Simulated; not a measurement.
# Sm2Na2, PBE +U: a self-consistent calculation at fixed positions

Program: an electronic-structure code (development build), plane waves with its own PAW datasets. The cell is a known structure type with other elements put in, at an estimated volume. It was generated, and needn't be a real material.

## Input

Lengths are in Å, energies in eV and positions fractional. Keys for the starting density, mixing and convergence are left out.

```yaml
crystal:
  lattice:
    - [0.0, 2.91678536, 2.91678536]
    - [2.91678536, 0.0, 2.91678536]
    - [5.83357072, 5.83357072, 0.0]
  atoms:
    - { symbol: Sm, position: [0.0, 0.0, 0.0] }
    - { symbol: Sm, position: [0.0, 0.0, 0.5] }
    - { symbol: Na, position: [0.5, 0.5, 0.25] }
    - { symbol: Na, position: [0.5, 0.5, 0.75] }
kpoints:
  mp_grid: { grid: [5, 5, 3], shift: [0.5, 0.5, 0.0] }
magnetization:
  spin_polarized: true
scf:
  occupations: { method: gaussian, width: 0.0886 }
hamiltonian:
  pseudopotentials: { kind: paw }
  xc: pbe
  hubbard:
    projectors: all-electron-ortho-atomic
    sites: [{ species: Sm, l: f, u_eff: 6.52 }]
basis:
  ecutwfc: 420
```

## Result

- Free energy: -19456.8732 eV per cell, -4864.2183 eV per atom (its zero depends on the PAW datasets)
- Energy extrapolated to zero smearing: -19456.8662 eV per cell
- Valence electrons: 50
- k-points at the start of the run: 24
- Spin: collinear
- Total spin moment of the cell: about 14.3 μB

Electrons near each atom are the smooth valence density's integral over a sphere (radii in Å: Sm 1.40, Na 1.40). The spheres may overlap, only waves up to 11 Å⁻¹ are summed, and the values aren't ionic charges. The spin moments are the program's own, from other spheres that don't overlap.

| Atom | Electrons | Spin moment, μB |
|---|---|---|
| Sm 1 | 13.94 | 6.08 |
| Sm 2 | 13.94 | 6.08 |
| Na 3 | 8.59 | 0.15 |
| Na 4 | 8.59 | 0.15 |

Long-wave Fourier components of the smooth valence density, as its integral over the cell times exp(-iG·r), in electrons:

| h k l | d, Å | Re | Im |
|---|---|---|---|
| 0 0 2 | 3.368 | 5.71 | 0.00 |
| 0 1 0 | 3.368 | 5.70 | 0.00 |
| 1 0 0 | 3.368 | 5.70 | 0.00 |
| 1 1 2 | 3.368 | 5.68 | 0.00 |
| 0 1 2 | 2.917 | 30.1 | 0.00 |
| 1 0 2 | 2.917 | 30.1 | 0.00 |
| 1 1 0 | 2.917 | 30.1 | 0.00 |
| 0 1 -2 | 2.062 | 22.0 | 0.00 |
| 1 0 -2 | 2.062 | 22.0 | 0.00 |
| 1 1 4 | 2.062 | 22.0 | 0.00 |
| 1 2 2 | 2.062 | 22.0 | 0.00 |
| 1 -1 0 | 2.062 | 22.0 | 0.00 |
| 2 1 2 | 2.062 | 22.0 | 0.00 |
| 0 1 4 | 1.759 | -1.31 | 0.00 |

This state isn't known to be the ground state. An open f shell has many self-consistent states, and a run often ends in a higher one.
